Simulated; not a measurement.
# Ga2CdS4, a composed functional: a self-consistent calculation at fixed positions

Program: an electronic-structure code (development build), plane waves with its own PAW datasets. The cell is a slab in vacuum. It was generated, and needn't be a real material.

## Input

Lengths are in Å, energies in eV and positions fractional. Keys for the starting density, mixing and convergence are left out.

```yaml
crystal:
  lattice:
    - [5.603456, 0.0, 0.0]
    - [2.888271, 6.051209, 0.0]
    - [0.0, 0.0, 21.23068806]
  atoms:
    - { symbol: Ga, position: [0.347771, 0.328809, 0.53940049] }
    - { symbol: Ga, position: [0.048748, 0.948836, 0.59963615] }
    - { symbol: Cd, position: [0.961231, 0.085464, 0.42585181] }
    - { symbol: S, position: [0.266638, 0.993658, 0.51911823] }
    - { symbol: S, position: [0.950102, 0.644909, 0.56415305] }
    - { symbol: S, position: [0.855115, 0.760381, 0.40036385] }
    - { symbol: S, position: [0.528115, 0.42847, 0.45665406] }
kpoints:
  mp_grid: { grid: [4, 3, 1], shift: [0.5, 0.5, 0.0] }
magnetization:
  spin_polarized: false
scf:
  occupations: { method: fermi_dirac }
  lower_state_search: "off"
hamiltonian:
  pseudopotentials: { kind: paw }
  xc: { exchange: r2scan, correlation: pbe }
efield:
  axis: 3
  dipole_correction: true
  amplitude: 0.206
basis:
  ecutwfc: 500
```

## Result

- Free energy: -19468.2880 eV per cell, -2781.1840 eV per atom (its zero depends on the PAW datasets)
- Energy extrapolated to zero smearing: -19468.1527 eV per cell
- Valence electrons: 70
- k-points at the start of the run: 6
- Spin: not polarised

Electrons near each atom are the smooth valence density's integral over a sphere (radii in Å: Ga 1.40, Cd 1.40, S 1.32). The spheres may overlap, only waves up to 11 Å⁻¹ are summed, and the values aren't ionic charges.

| Atom | Electrons |
|---|---|
| Ga 1 | 11.82 |
| Ga 2 | 11.85 |
| Cd 3 | 18.59 |
| S 4 | 5.35 |
| S 5 | 5.16 |
| S 6 | 4.97 |
| S 7 | 5.19 |

Long-wave Fourier components of the smooth valence density, as the integral over the cell of the density times exp(-iG·r), in electrons:

| h k l | d, Å | Re | Im |
|---|---|---|---|
| 0 0 1 | 21.231 | -62.4 | -0.33 |
| 0 0 2 | 10.615 | 42.3 | 0.64 |
| 0 0 3 | 7.077 | -17.1 | -0.84 |
| 0 1 0 | 6.051 | 18.3 | -8.42 |
| 0 1 1 | 5.819 | -17.9 | 7.70 |
| 0 1 -1 | 5.819 | -12.1 | 10.4 |
| 0 0 4 | 5.308 | -5.32 | 0.69 |
| 0 1 2 | 5.257 | 11.4 | -6.93 |
| 0 1 -2 | 5.257 | 1.43 | -13.6 |
| 1 1 0 | 5.112 | 19.3 | 7.56 |
| 1 0 0 | 5.057 | 22.8 | -6.77 |
| 1 1 1 | 4.970 | -19.2 | -9.50 |
| 1 1 -1 | 4.970 | -13.4 | -4.15 |
| 1 0 1 | 4.919 | -10.2 | 5.71 |

This state isn't known to be the ground state.
